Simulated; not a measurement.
# Pt2O4, r2SCAN: a self-consistent calculation at fixed positions

Program: an electronic-structure code (development build), plane waves with its own PAW datasets. The cell is strained, with displaced atoms. It was generated, and needn't be a real material.

## Input

Lengths are in Å, energies in eV and positions fractional. Keys for the starting density, mixing and convergence are left out.

```yaml
crystal:
  lattice:
    - [4.478586, -0.031665, 0.001194]
    - [-0.032025, 4.455006, 0.004161]
    - [0.000835, 0.002878, 3.110949]
  atoms:
    - { symbol: Pt, position: [0.000453, 0.032451, 0.97904] }
    - { symbol: Pt, position: [0.51495, 0.506316, 0.505255] }
    - { symbol: O, position: [0.288922, 0.296843, 0.02187] }
    - { symbol: O, position: [0.694969, 0.662798, 0.98677] }
    - { symbol: O, position: [0.799098, 0.191128, 0.496568] }
    - { symbol: O, position: [0.199989, 0.792326, 0.47819] }
kpoints:
  mp_grid: { grid: [4, 4, 6], shift: [0.5, 0.5, 0.5] }
magnetization:
  spin_polarized: false
scf:
  occupations: { method: methfessel_paxton, width: 0.0255 }
  lower_state_search: "off"
hamiltonian:
  pseudopotentials: { kind: paw }
  xc: r2scan
basis:
  ecutwfc: 500
```

## Result

- Free energy: -27339.1794 eV per cell, -4556.5299 eV per atom (its zero depends on the PAW datasets)
- Energy extrapolated to zero smearing: -27339.1794 eV per cell
- Valence electrons: 60
- k-points at the start of the run: 48
- Spin: not polarised

Electrons near each atom are the smooth valence density's integral over a sphere (radii in Å: Pt 1.40, O 0.95). The spheres may overlap, only waves up to 11 Å⁻¹ are summed, and the values aren't ionic charges.

| Atom | Electrons |
|---|---|
| Pt 1 | 17.89 |
| Pt 2 | 17.95 |
| O 3 | 5.93 |
| O 4 | 5.88 |
| O 5 | 5.88 |
| O 6 | 5.74 |

Long-wave Fourier components of the smooth valence density, as the integral over the cell of the density times exp(-iG·r), in electrons:

| h k l | d, Å | Re | Im |
|---|---|---|---|
| 1 0 0 | 4.478 | 0.24 | 1.09 |
| 0 1 0 | 4.455 | -1.25 | -2.58 |
| 1 -1 0 | 3.181 | 23.6 | 1.26 |
| 1 1 0 | 3.136 | 23.9 | -4.41 |
| 0 0 1 | 3.111 | -0.10 | 0.85 |
| 1 0 1 | 2.556 | 12.1 | -0.29 |
| 1 0 -1 | 2.554 | 14.7 | -1.73 |
| 0 1 1 | 2.553 | 12.1 | -1.99 |
| 0 1 -1 | 2.548 | 12.3 | -3.33 |
| 2 0 0 | 2.239 | 3.94 | -2.08 |
| 0 2 0 | 2.227 | 4.68 | -5.37 |
| 1 -1 -1 | 2.225 | 12.4 | -0.40 |
| 1 -1 1 | 2.223 | 11.7 | 2.61 |
| 1 1 1 | 2.210 | -11.2 | -0.94 |

This state isn't known to be the ground state.
